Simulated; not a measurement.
# ReS, r2SCAN0: a self-consistent calculation at fixed positions

Program: an electronic-structure code (development build), plane waves with its own PAW datasets. The cell is a known structure type with other elements put in, then strained and with its atoms displaced. It was generated, and needn't be a real material.

## Input

Lengths are in Å, energies in eV and positions fractional. Keys for the starting density, mixing and convergence are left out.

```yaml
crystal:
  lattice:
    - [0.082512, 2.684831, 2.689075]
    - [2.757207, 0.04086, 2.730727]
    - [2.780082, 2.749358, 0.017986]
  atoms:
    - { symbol: Re, position: [0.004983, 0.005521, 0.002838], spin: 2.0 }
    - { symbol: S, position: [0.248375, 0.270839, 0.24301] }
kpoints:
  mp_grid: { grid: [6, 6, 6], shift: [0, 0, 0] }
magnetization:
  spin_polarized: true
scf:
  occupations: { method: fermi_dirac, width: 0.0204 }
hamiltonian:
  pseudopotentials: { kind: paw }
  xc: r2scan0
basis:
  ecutwfc: 500
```

## Result

- Free energy: -11781.3255 eV per cell, -5890.6627 eV per atom (its zero depends on the PAW datasets)
- Energy extrapolated to zero smearing: -11781.3254 eV per cell
- Valence electrons: 21
- k-points at the start of the run: 112
- Spin: collinear
- Total spin moment of the cell: about -0.1 μB

Electrons near each atom are the smooth valence density's integral over a sphere (radii in Å: Re 1.40, S 1.32). The spheres may overlap, only waves up to 11 Å⁻¹ are summed, and the values aren't ionic charges. The spin moments are the program's own, from other spheres that don't overlap.

| Atom | Electrons | Spin moment, μB |
|---|---|---|
| Re 1 | 13.74 | -0.07 |
| S 2 | 5.81 | 0.00 |

Long-wave Fourier components of the smooth valence density, as its integral over the cell times exp(-iG·r), in electrons:

| h k l | d, Å | Re | Im |
|---|---|---|---|
| 1 1 1 | 3.181 | 8.89 | 2.12 |
| 0 0 1 | 3.153 | 8.75 | -2.97 |
| 0 1 0 | 3.118 | 8.16 | -3.04 |
| 1 0 0 | 3.055 | 8.36 | -2.93 |
| 0 1 1 | 2.725 | 5.30 | -0.21 |
| 1 1 0 | 2.700 | 5.27 | -0.21 |
| 1 0 1 | 2.695 | 5.25 | -0.46 |
| 1 1 2 | 1.955 | 5.05 | -0.47 |
| 1 2 1 | 1.940 | 4.89 | -0.65 |
| 0 1 -1 | 1.917 | 4.79 | -0.18 |
| 2 1 1 | 1.899 | 4.65 | -0.52 |
| 1 0 -1 | 1.897 | 4.68 | -0.08 |
| 1 -1 0 | 1.880 | 4.52 | 0.09 |
| 1 2 2 | 1.667 | 3.03 | -0.51 |

This state isn't known to be the ground state.
